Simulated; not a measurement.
# Ho2Pt6, PBE: a self-consistent calculation at fixed positions

Program: an electronic-structure code (development build), plane waves with its own PAW datasets. The cell matches entry 2310228 of the Crystallography Open Database, at 0.961 times its volume per atom.

## Input

Lengths are in Å, energies in eV and positions fractional. Keys for the starting density, mixing and convergence are left out.

```yaml
crystal:
  lattice:
    - [4.00516104, 0.0, 0.0]
    - [0.0, 4.00516104, 0.0]
    - [0.0, 0.0, 8.01032209]
  atoms:
    - { symbol: Ho, position: [0.0, 0.0, 0.0] }
    - { symbol: Ho, position: [0.0, 0.0, 0.5] }
    - { symbol: Pt, position: [0.0, 0.5, 0.25] }
    - { symbol: Pt, position: [0.0, 0.5, 0.75] }
    - { symbol: Pt, position: [0.5, 0.0, 0.25] }
    - { symbol: Pt, position: [0.5, 0.0, 0.75] }
    - { symbol: Pt, position: [0.5, 0.5, 0.0] }
    - { symbol: Pt, position: [0.5, 0.5, 0.5] }
kpoints:
  mp_grid: { grid: [5, 5, 3], shift: [0.5, 0.5, 0.5] }
magnetization:
  spin_polarized: true
scf:
  occupations: { method: fermi_dirac }
hamiltonian:
  pseudopotentials: { kind: paw }
  xc: pbe
basis:
  ecutwfc: 420
```

## Result

- Free energy: -97783.3145 eV per cell, -12222.9143 eV per atom (its zero depends on the PAW datasets)
- Energy extrapolated to zero smearing: -97783.2036 eV per cell
- Valence electrons: 150
- k-points at the start of the run: 38 (the crystal's symmetry wasn't imposed)
- Spin: collinear
- Total spin moment of the cell: about 8.2 μB

Electrons near each atom are the smooth valence density's integral over a sphere (radii in Å: Ho 1.40, Pt 1.40). The spheres may overlap, only waves up to 11 Å⁻¹ are summed, and the values aren't ionic charges. The spin moments are the program's own, from other spheres that don't overlap.

| Atom | Electrons | Spin moment, μB |
|---|---|---|
| Ho 1 | 19.25 | 3.87 |
| Ho 2 | 19.25 | 3.87 |
| Pt 3 | 17.13 | 0.05 |
| Pt 4 | 17.13 | 0.05 |
| Pt 5 | 17.13 | 0.05 |
| Pt 6 | 17.13 | 0.05 |
| Pt 7 | 17.13 | 0.05 |
| Pt 8 | 17.13 | 0.05 |

Long-wave Fourier components of the smooth valence density, as its integral over the cell times exp(-iG·r), in electrons:

| h k l | d, Å | Re | Im |
|---|---|---|---|
| 0 0 2 | 4.005 | 5.10 | 0.00 |
| 0 1 0 | 4.005 | 5.12 | 0.00 |
| 1 0 0 | 4.005 | 5.11 | 0.00 |
| 0 1 2 | 2.832 | 5.30 | 0.00 |
| 0 1 -2 | 2.832 | 5.30 | 0.00 |
| 1 0 2 | 2.832 | 5.30 | 0.00 |
| 1 0 -2 | 2.832 | 5.30 | 0.00 |
| 1 1 0 | 2.832 | 5.31 | 0.00 |
| 1 -1 0 | 2.832 | 5.31 | 0.00 |
| 1 1 2 | 2.312 | 69.6 | 0.00 |
| 1 1 -2 | 2.312 | 69.6 | 0.00 |
| 1 -1 2 | 2.312 | 69.6 | 0.00 |
| 1 -1 -2 | 2.312 | 69.6 | 0.00 |
| 0 0 4 | 2.003 | 56.8 | 0.00 |

This state isn't known to be the ground state. An open f shell has many self-consistent states, and a run often ends in a higher one.
